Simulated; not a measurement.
# CoCl4Tl2, r2SCAN: a self-consistent calculation at fixed positions

Program: an electronic-structure code (development build), plane waves with its own PAW datasets. The cell is a known structure type with other elements put in, at an estimated volume. It was generated, and needn't be a real material.

## Input

Lengths are in Å, energies in eV and positions fractional. Keys for the starting density, mixing and convergence are left out.

```yaml
crystal:
  lattice:
    - [7.156571, 0.0, 0.0]
    - [0.0, 7.156571, 0.0]
    - [0.0, 0.0, 4.27815688]
  atoms:
    - { symbol: Co, position: [0.0, 0.0, 0.0] }
    - { symbol: Cl, position: [0.2278, 0.2278, 0.0] }
    - { symbol: Cl, position: [0.7722, 0.2278, 0.0] }
    - { symbol: Cl, position: [0.7722, 0.7722, 0.0] }
    - { symbol: Cl, position: [0.2278, 0.7722, 0.0] }
    - { symbol: Tl, position: [0.0, 0.5, 0.5] }
    - { symbol: Tl, position: [0.5, 0.0, 0.5] }
kpoints:
  mp_grid: { grid: [3, 3, 4], shift: [0.0, 0.0, 0.5] }
magnetization:
  spin_polarized: false
scf:
  occupations: { method: fermi_dirac }
  lower_state_search: "off"
hamiltonian:
  pseudopotentials: { kind: paw }
  xc: r2scan
basis:
  ecutwfc: 500
```

## Result

- Free energy: -32388.8638 eV per cell, -4626.9805 eV per atom (its zero depends on the PAW datasets)
- Energy extrapolated to zero smearing: -32388.7784 eV per cell
- Valence electrons: 71
- k-points at the start of the run: 6
- Spin: not polarised

Electrons near each atom are the smooth valence density's integral over a sphere (radii in Å: Co 1.39, Cl 1.28, Tl 1.40). The spheres may overlap, only waves up to 11 Å⁻¹ are summed, and the values aren't ionic charges.

| Atom | Electrons |
|---|---|
| Co 1 | 16.38 |
| Cl 2 | 6.21 |
| Cl 3 | 6.21 |
| Cl 4 | 6.21 |
| Cl 5 | 6.21 |
| Tl 6 | 11.12 |
| Tl 7 | 11.12 |

Long-wave Fourier components of the smooth valence density, as the integral over the cell of the density times exp(-iG·r), in electrons:

| h k l | d, Å | Re | Im |
|---|---|---|---|
| 0 1 0 | 7.157 | 19.3 | 0.00 |
| 1 0 0 | 7.157 | 19.3 | 0.00 |
| 1 1 0 | 5.061 | -4.77 | 0.00 |
| 1 -1 0 | 5.061 | -4.77 | 0.00 |
| 0 0 1 | 4.278 | 16.2 | 0.00 |
| 0 1 1 | 3.672 | 16.1 | 0.00 |
| 0 1 -1 | 3.672 | 16.1 | 0.00 |
| 1 0 1 | 3.672 | 16.1 | 0.00 |
| 1 0 -1 | 3.672 | 16.1 | 0.00 |
| 0 2 0 | 3.578 | 13.0 | 0.00 |
| 2 0 0 | 3.578 | 13.0 | 0.00 |
| 1 1 1 | 3.267 | 28.4 | 0.00 |
| 1 1 -1 | 3.267 | 28.4 | 0.00 |
| 1 -1 1 | 3.267 | 28.4 | 0.00 |

This state isn't known to be the ground state. Spin polarisation was switched off, and a magnetic state may lie much lower.
